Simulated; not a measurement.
# Rb2Zn8As6, r2SCAN: a self-consistent calculation at fixed positions

Program: an electronic-structure code (development build), plane waves with its own PAW datasets. The cell is a slab in vacuum. It was generated, and needn't be a real material.

## Input

Lengths are in Å, energies in eV and positions fractional. Keys for the starting density, mixing and convergence are left out.

```yaml
crystal:
  lattice:
    - [4.161323, 0.0, 0.0]
    - [0.019066, -4.091073, 0.0]
    - [0.0, 0.0, 35.44788662]
  atoms:
    - { symbol: Rb, position: [0.990114, 0.999057, 0.23978863] }
    - { symbol: Rb, position: [0.964469, 0.951471, 0.5295843] }
    - { symbol: Zn, position: [0.469796, 0.954768, 0.43154536] }
    - { symbol: Zn, position: [0.438142, 0.902491, 0.7185597] }
    - { symbol: Zn, position: [0.956244, 0.452314, 0.43195459] }
    - { symbol: Zn, position: [0.97292, 0.406166, 0.71610174] }
    - { symbol: Zn, position: [0.493549, 0.967506, 0.33854371] }
    - { symbol: Zn, position: [0.448943, 0.933569, 0.62976387] }
    - { symbol: Zn, position: [0.985353, 0.466071, 0.33864081] }
    - { symbol: Zn, position: [0.963469, 0.390314, 0.62787554] }
    - { symbol: As, position: [0.461995, 0.442743, 0.46969782] }
    - { symbol: As, position: [0.424781, 0.397641, 0.76021138] }
    - { symbol: As, position: [0.464622, 0.481078, 0.2988818] }
    - { symbol: As, position: [0.449856, 0.419949, 0.59089354] }
    - { symbol: As, position: [0.96972, 0.952713, 0.38517199] }
    - { symbol: As, position: [0.946901, 0.937175, 0.67326053] }
kpoints:
  mp_grid: { grid: [4, 5, 1], shift: [0.0, 0.5, 0.0] }
magnetization:
  spin_polarized: false
scf:
  occupations: { method: fermi_dirac }
  lower_state_search: "off"
hamiltonian:
  pseudopotentials: { kind: paw }
  xc: r2scan
efield:
  axis: 3
  dipole_correction: true
basis:
  ecutwfc: 500
```

## Result

- Free energy: -62353.0881 eV per cell, -3897.0680 eV per atom (its zero depends on the PAW datasets)
- Energy extrapolated to zero smearing: -62353.0363 eV per cell
- Valence electrons: 204
- k-points at the start of the run: 11
- Spin: not polarised

Electrons near each atom are the smooth valence density's integral over a sphere (radii in Å: Rb 1.40, Zn 1.40, As 1.40). The spheres may overlap, only waves up to 11 Å⁻¹ are summed, and the values aren't ionic charges.

| Atom | Electrons |
|---|---|
| Rb 1 | 7.44 |
| Rb 2 | 7.44 |
| Zn 3 | 11.32 |
| Zn 4 | 11.29 |
| Zn 5 | 11.30 |
| Zn 6 | 11.29 |
| Zn 7 | 11.28 |
| Zn 8 | 11.38 |
| Zn 9 | 11.27 |
| Zn 10 | 11.38 |
| As 11 | 14.26 |
| As 12 | 13.98 |
| As 13 | 14.24 |
| As 14 | 14.28 |
| As 15 | 14.33 |
| As 16 | 14.40 |

Long-wave Fourier components of the smooth valence density, as its integral over the cell times exp(-iG·r), in electrons:

| h k l | d, Å | Re | Im |
|---|---|---|---|
| 0 0 1 | 35.448 | -113 | 12.5 |
| 0 0 2 | 17.724 | -31.7 | 6.81 |
| 0 0 3 | 11.816 | 60.2 | -28.5 |
| 0 0 4 | 8.862 | -9.97 | 18.7 |
| 0 0 5 | 7.090 | -4.34 | -3.72 |
| 0 0 6 | 5.908 | -12.7 | 17.8 |
| 0 0 7 | 5.064 | 8.99 | -36.8 |
| 0 0 8 | 4.431 | 1.10 | 23.1 |
| 1 0 0 | 4.161 | -10.8 | -8.53 |
| 1 0 1 | 4.133 | 10.5 | -3.39 |
| 1 0 -1 | 4.133 | -1.39 | 6.62 |
| 0 1 0 | 4.091 | -8.46 | -11.1 |
| 0 1 1 | 4.064 | 10.8 | 1.25 |
| 0 1 -1 | 4.064 | -3.79 | 7.55 |

This state isn't known to be the ground state.
